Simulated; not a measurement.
# O6WCa2Ni, BLYP: a self-consistent calculation at fixed positions

Program: an electronic-structure code (development build), plane waves with its own PAW datasets. The cell is a known structure type with other elements put in, at an estimated volume. It was generated, and needn't be a real material.

## Input

Lengths are in Å, energies in eV and positions fractional. Keys for the starting density, mixing and convergence are left out.

```yaml
crystal:
  lattice:
    - [0.0, 3.79340781, 3.79340781]
    - [3.79340781, 0.0, 3.79340781]
    - [3.79340781, 3.79340781, 0.0]
  atoms:
    - { symbol: O, position: [0.77, 0.23, 0.23] }
    - { symbol: O, position: [0.23, 0.77, 0.23] }
    - { symbol: O, position: [0.23, 0.77, 0.77] }
    - { symbol: O, position: [0.77, 0.23, 0.77] }
    - { symbol: O, position: [0.23, 0.23, 0.77] }
    - { symbol: O, position: [0.77, 0.77, 0.23] }
    - { symbol: W, position: [0.0, 0.0, 0.0] }
    - { symbol: Ca, position: [0.25, 0.25, 0.25] }
    - { symbol: Ca, position: [0.75, 0.75, 0.75] }
    - { symbol: Ni, position: [0.5, 0.5, 0.5] }
kpoints:
  mp_grid: { grid: [4, 4, 4], shift: [0.0, 0.0, 0.0] }
magnetization:
  spin_polarized: false
scf:
  occupations: { method: fermi_dirac }
  lower_state_search: "off"
hamiltonian:
  pseudopotentials: { kind: paw }
  xc: blyp
basis:
  ecutwfc: 420
```

## Result

- Free energy: -23322.0754 eV per cell, -2332.2075 eV per atom (its zero depends on the PAW datasets)
- Energy extrapolated to zero smearing: -23321.9897 eV per cell
- Valence electrons: 88
- k-points at the start of the run: 8
- Spin: not polarised

Electrons near each atom are the smooth valence density's integral over a sphere (radii in Å: O 0.95, W 1.40, Ca 1.40, Ni 1.38). The spheres may overlap, only waves up to 11 Å⁻¹ are summed, and the values aren't ionic charges.

| Atom | Electrons |
|---|---|
| O 1 | 5.94 |
| O 2 | 5.94 |
| O 3 | 5.94 |
| O 4 | 5.94 |
| O 5 | 5.94 |
| O 6 | 5.94 |
| W 7 | 16.11 |
| Ca 8 | 8.38 |
| Ca 9 | 8.38 |
| Ni 10 | 17.87 |

Long-wave Fourier components of the smooth valence density, as its integral over the cell times exp(-iG·r), in electrons:

| h k l | d, Å | Re | Im |
|---|---|---|---|
| 0 0 1 | 4.380 | -1.66 | 0.00 |
| 0 1 0 | 4.380 | -1.66 | 0.00 |
| 1 0 0 | 4.380 | -1.66 | 0.00 |
| 1 1 1 | 4.380 | -1.66 | 0.00 |
| 0 1 1 | 3.793 | 21.0 | 0.00 |
| 1 0 1 | 3.793 | 21.0 | 0.00 |
| 1 1 0 | 3.793 | 21.0 | 0.00 |
| 0 1 -1 | 2.682 | 21.3 | 0.00 |
| 1 0 -1 | 2.682 | 21.3 | 0.00 |
| 1 1 2 | 2.682 | 21.3 | 0.00 |
| 1 2 1 | 2.682 | 21.3 | 0.00 |
| 1 -1 0 | 2.682 | 21.3 | 0.00 |
| 2 1 1 | 2.682 | 21.3 | 0.00 |
| 0 1 2 | 2.288 | -7.48 | 0.00 |

This state isn't known to be the ground state.
